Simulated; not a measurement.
# Pt8, r2SCAN: a self-consistent calculation at fixed positions

Program: an electronic-structure code (development build), plane waves with its own PAW datasets. The cell is strained, with displaced atoms. It was generated, and needn't be a real material.

## Input

Lengths are in Å, energies in eV and positions fractional. Keys for the starting density, mixing and convergence are left out.

```yaml
crystal:
  lattice:
    - [-1.825906, 3.705194, 1.849787]
    - [3.632972, 0.002917, 3.674901]
    - [1.83898, 3.715351, -1.857027]
  atoms:
    - { symbol: Pt, position: [0.065728, 0.019938, 0.957564] }
    - { symbol: Pt, position: [0.981733, 0.518844, 0.006062] }
    - { symbol: Pt, position: [0.560298, 0.527245, 0.48616] }
    - { symbol: Pt, position: [0.503527, 0.671179, 0.029517] }
    - { symbol: Pt, position: [0.505461, 0.032131, 0.482602] }
    - { symbol: Pt, position: [0.509627, 0.265966, 0.041302] }
    - { symbol: Pt, position: [0.979842, 0.307522, 0.450782] }
    - { symbol: Pt, position: [0.904417, 0.781637, 0.530302] }
kpoints:
  mp_grid: { grid: [4, 4, 4], shift: [0.0, 0.0, 0.0] }
magnetization:
  spin_polarized: false
scf:
  occupations: { method: fermi_dirac }
  lower_state_search: "off"
hamiltonian:
  pseudopotentials: { kind: paw }
  xc: r2scan
basis:
  ecutwfc: 500
```

## Result

- Free energy: -100275.7344 eV per cell, -12534.4668 eV per atom (its zero depends on the PAW datasets)
- Energy extrapolated to zero smearing: -100275.5974 eV per cell
- Valence electrons: 144
- k-points at the start of the run: 36
- Spin: not polarised

Electrons near each atom are the smooth valence density's integral over a sphere (radii in Å: Pt 1.40). The spheres may overlap, only waves up to 11 Å⁻¹ are summed, and the values aren't ionic charges.

| Atom | Electrons |
|---|---|
| Pt 1 | 17.63 |
| Pt 2 | 18.26 |
| Pt 3 | 18.85 |
| Pt 4 | 18.54 |
| Pt 5 | 17.95 |
| Pt 6 | 18.36 |
| Pt 7 | 18.21 |
| Pt 8 | 18.30 |

Long-wave Fourier components of the smooth valence density, as its integral over the cell times exp(-iG·r), in electrons:

| h k l | d, Å | Re | Im |
|---|---|---|---|
| 0 1 0 | 5.167 | -11.0 | -1.61 |
| 0 0 1 | 4.273 | -0.13 | -7.28 |
| 1 0 0 | 4.257 | -2.72 | 12.3 |
| 1 0 1 | 3.710 | 2.45 | -7.47 |
| 0 1 -1 | 3.307 | 0.98 | -8.01 |
| 1 1 0 | 3.302 | -3.19 | -8.90 |
| 0 1 1 | 3.279 | -11.5 | 4.65 |
| 1 -1 0 | 3.270 | 8.89 | -9.74 |
| 1 1 1 | 3.015 | 9.76 | 0.71 |
| 1 -1 1 | 3.012 | 6.17 | 0.96 |
| 1 0 -1 | 2.606 | -0.01 | -18.4 |
| 0 2 0 | 2.584 | 5.62 | -7.46 |
| 1 1 -1 | 2.338 | 11.7 | -2.18 |
| 1 -1 -1 | 2.316 | -0.76 | -7.27 |

This state isn't known to be the ground state.
